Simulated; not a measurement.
# Hg3Tb, PBE with spin-orbit coupling: a self-consistent calculation at fixed positions

Program: an electronic-structure code (development build), plane waves with its own PAW datasets. The cell is a known structure type with other elements put in, then strained and with its atoms displaced. It was generated, and needn't be a real material.

## Input

Lengths are in Å, energies in eV and positions fractional. Keys for the starting density, mixing and convergence are left out.

```yaml
crystal:
  lattice:
    - [4.509941, -0.004814, -0.001793]
    - [-0.004814, 4.51025, -0.007326]
    - [-0.001793, -0.007326, 4.512351]
  atoms:
    - { symbol: Hg, position: [0.051747, 0.540275, 0.45563] }
    - { symbol: Hg, position: [0.452413, 0.003738, 0.550404] }
    - { symbol: Hg, position: [0.471595, 0.469616, 0.010234] }
    - { symbol: Tb, position: [0.973417, 0.002367, 0.945375], spin: 6, spin_axis: [1.0, -0.00107, -0.0004] }
kpoints:
  mp_grid: { grid: [4, 4, 4], shift: [0.5, 0.5, 0.5] }
magnetization:
  noncollinear: true
  spin_orbit: true
scf:
  occupations: { method: fermi_dirac }
hamiltonian:
  pseudopotentials: { kind: paw_fr }
  xc: pbe
basis:
  ecutwfc: 420
```

## Result

- Free energy: -51517.9085 eV per cell, -12879.4771 eV per atom (its zero depends on the PAW datasets)
- Energy extrapolated to zero smearing: -51517.7712 eV per cell
- Valence electrons: 79
- k-points at the start of the run: 64
- Spin: spinor wavefunctions
- Total spin moment of the cell: about (4.2, -4.2, -0.3) μB

Electrons near each atom are the smooth valence density's integral over a sphere (radii in Å: Hg 1.40, Tb 1.40). The spheres may overlap, only waves up to 11 Å⁻¹ are summed, and the values aren't ionic charges. The spin moments are the program's own, under a smooth weight round each atom that overlaps its neighbours', so an atom can show some of a neighbour's spin and they needn't add up to the total.

| Atom | Electrons | Spin moment (x, y, z), μB |
|---|---|---|
| Hg 1 | 18.70 | 0.01, -0.01, 0.00 |
| Hg 2 | 18.72 | 0.01, -0.01, 0.00 |
| Hg 3 | 18.68 | 0.01, -0.01, 0.00 |
| Tb 4 | 16.79 | 3.85, -3.94, -0.28 |

Long-wave Fourier components of the smooth valence density, as its integral over the cell times exp(-iG·r), in electrons:

| h k l | d, Å | Re | Im |
|---|---|---|---|
| 0 0 1 | 4.512 | -0.81 | 4.54 |
| 0 1 0 | 4.510 | -0.54 | 0.38 |
| 1 0 0 | 4.510 | -1.40 | -10.2 |
| 0 1 -1 | 3.195 | -2.66 | -18.0 |
| 1 -1 0 | 3.192 | -0.57 | -1.25 |
| 1 0 -1 | 3.191 | -1.00 | 9.73 |
| 1 0 1 | 3.189 | -2.53 | 4.73 |
| 1 1 0 | 3.186 | 0.54 | 10.1 |
| 0 1 1 | 3.185 | -0.87 | 6.96 |
| 1 -1 1 | 2.608 | 41.3 | 6.59 |
| 1 1 -1 | 2.606 | 36.1 | 0.52 |
| 1 -1 -1 | 2.604 | 39.9 | 1.71 |
| 1 1 1 | 2.599 | 40.6 | 4.45 |
| 0 0 2 | 2.256 | 31.1 | 3.85 |

This state isn't known to be the ground state. An open f shell has many self-consistent states, and a run often ends in a higher one.
